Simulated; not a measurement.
# Sr2Ge2O6, PBE: a self-consistent calculation at fixed positions

Program: an electronic-structure code (development build), plane waves with its own PAW datasets. The cell is strained, with displaced atoms. It was generated, and needn't be a real material.

## Input

Lengths are in Å, energies in eV and positions fractional. Keys for the starting density, mixing and convergence are left out.

```yaml
crystal:
  lattice:
    - [3.689511, 0.104681, -3.955147]
    - [0.117206, 3.851138, 0.012526]
    - [3.830178, 0.129732, 4.095814]
  atoms:
    - { symbol: Sr, position: [0.003162, 0.987306, 0.00289] }
    - { symbol: Sr, position: [0.501161, 0.00628, 0.502664] }
    - { symbol: Ge, position: [0.996823, 0.495202, 0.50113] }
    - { symbol: Ge, position: [0.506051, 0.475356, 0.013371] }
    - { symbol: O, position: [0.243161, 0.50143, 0.750357] }
    - { symbol: O, position: [0.763846, 0.503259, 0.256345] }
    - { symbol: O, position: [0.997792, 0.014622, 0.504938] }
    - { symbol: O, position: [0.509791, 0.994648, 0.004112] }
    - { symbol: O, position: [0.244191, 0.514344, 0.243147] }
    - { symbol: O, position: [0.748588, 0.515121, 0.75361] }
kpoints:
  mp_grid: { grid: [4, 5, 3], shift: [0.0, 0.5, 0.0] }
magnetization:
  spin_polarized: false
scf:
  occupations: { method: fermi_dirac }
  lower_state_search: "off"
hamiltonian:
  pseudopotentials: { kind: paw }
  xc: pbe
basis:
  ecutwfc: 420
```

## Result

- Free energy: -19089.1633 eV per cell, -1908.9163 eV per atom (its zero depends on the PAW datasets)
- Energy extrapolated to zero smearing: -19089.1549 eV per cell
- Valence electrons: 84
- k-points at the start of the run: 31
- Spin: not polarised

Electrons near each atom are the smooth valence density's integral over a sphere (radii in Å: Sr 1.40, Ge 1.40, O 0.95). The spheres may overlap, only waves up to 11 Å⁻¹ are summed, and the values aren't ionic charges.

| Atom | Electrons |
|---|---|
| Sr 1 | 8.07 |
| Sr 2 | 8.06 |
| Ge 3 | 14.26 |
| Ge 4 | 13.92 |
| O 5 | 5.75 |
| O 6 | 5.81 |
| O 7 | 5.76 |
| O 8 | 5.75 |
| O 9 | 5.72 |
| O 10 | 5.71 |

Long-wave Fourier components of the smooth valence density, as its integral over the cell times exp(-iG·r), in electrons:

| h k l | d, Å | Re | Im |
|---|---|---|---|
| 0 0 1 | 5.590 | 0.12 | -0.86 |
| 1 0 0 | 5.393 | 0.93 | 0.99 |
| 1 0 -1 | 4.023 | -19.6 | -0.66 |
| 0 1 0 | 3.846 | -19.4 | -0.94 |
| 1 0 1 | 3.753 | -19.4 | 0.55 |
| 0 1 1 | 3.243 | -0.04 | 0.76 |
| 1 1 0 | 3.193 | -0.87 | 0.99 |
| 0 1 -1 | 3.098 | 0.09 | -0.73 |
| 1 -1 0 | 3.072 | -0.83 | -1.44 |
| 0 0 2 | 2.795 | 17.9 | -2.26 |
| 1 -1 -1 | 2.787 | 18.0 | -2.26 |
| 1 1 -1 | 2.773 | 17.7 | 3.33 |
| 1 1 1 | 2.772 | 17.9 | 1.31 |
| 2 0 0 | 2.696 | 17.5 | -0.95 |

This state isn't known to be the ground state.
